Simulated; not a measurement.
# PdO2Ag2, r2SCAN with spin-orbit coupling: a self-consistent calculation at fixed positions

Program: an electronic-structure code (development build), plane waves with its own PAW datasets. The cell is strained, with displaced atoms. It was generated, and needn't be a real material.

## Input

Lengths are in Å, energies in eV and positions fractional. Keys for the starting density, mixing and convergence are left out.

```yaml
crystal:
  lattice:
    - [-0.000152, 2.98421, -5.9e-05]
    - [4.495775, -0.00023, -0.021874]
    - [2.271576, 1.492087, -4.881403]
  atoms:
    - { symbol: Pd, position: [0.975883, 0.984555, 0.970405], spin: 1, spin_axis: [0.40658, 0.26706, -0.87371] }
    - { symbol: O, position: [0.364849, 0.881127, 0.254029] }
    - { symbol: O, position: [0.673863, 0.121158, 0.756181] }
    - { symbol: Ag, position: [0.321225, 0.374166, 0.261147] }
    - { symbol: Ag, position: [0.564542, 0.670005, 0.7214] }
kpoints:
  mp_grid: { grid: [6, 5, 4], shift: [0.0, 0.0, 0.0] }
magnetization:
  noncollinear: true
  spin_orbit: true
scf:
  occupations: { method: fermi_dirac }
hamiltonian:
  pseudopotentials: { kind: paw_fr }
  xc: r2scan
basis:
  ecutwfc: 500
```

## Result

- Free energy: -23301.7914 eV per cell, -4660.3583 eV per atom (its zero depends on the PAW datasets)
- Energy extrapolated to zero smearing: -23301.7863 eV per cell
- Valence electrons: 68
- k-points at the start of the run: 120
- Spin: spinor wavefunctions, with every site's spin moment under 0.01 μB

Electrons near each atom are the smooth valence density's integral over a sphere (radii in Å: Pd 1.40, O 0.95, Ag 1.40). The spheres may overlap, only waves up to 11 Å⁻¹ are summed, and the values aren't ionic charges.

| Atom | Electrons |
|---|---|
| Pd 1 | 18.65 |
| O 2 | 5.67 |
| O 3 | 6.01 |
| Ag 4 | 18.07 |
| Ag 5 | 18.10 |

Long-wave Fourier components of the smooth valence density, as its integral over the cell times exp(-iG·r), in electrons:

| h k l | d, Å | Re | Im |
|---|---|---|---|
| 0 0 1 | 4.870 | 10.8 | 2.49 |
| 0 1 1 | 4.097 | -1.22 | 5.42 |
| 0 1 0 | 4.067 | 3.45 | 3.83 |
| 1 0 1 | 2.853 | -9.81 | -1.10 |
| 1 0 0 | 2.853 | -10.2 | -3.91 |
| 0 1 2 | 2.644 | 21.1 | 4.57 |
| 0 1 -1 | 2.620 | 24.1 | -4.82 |
| 1 -1 0 | 2.486 | 21.1 | 11.6 |
| 1 1 1 | 2.486 | 22.2 | 11.3 |
| 0 0 2 | 2.435 | -19.0 | 1.74 |
| 0 2 1 | 2.248 | 33.7 | -1.47 |
| 1 -1 -1 | 2.219 | 10.7 | -0.91 |
| 1 1 2 | 2.219 | 3.61 | 4.41 |
| 1 -1 1 | 2.210 | 2.27 | -0.69 |

This state isn't known to be the ground state.
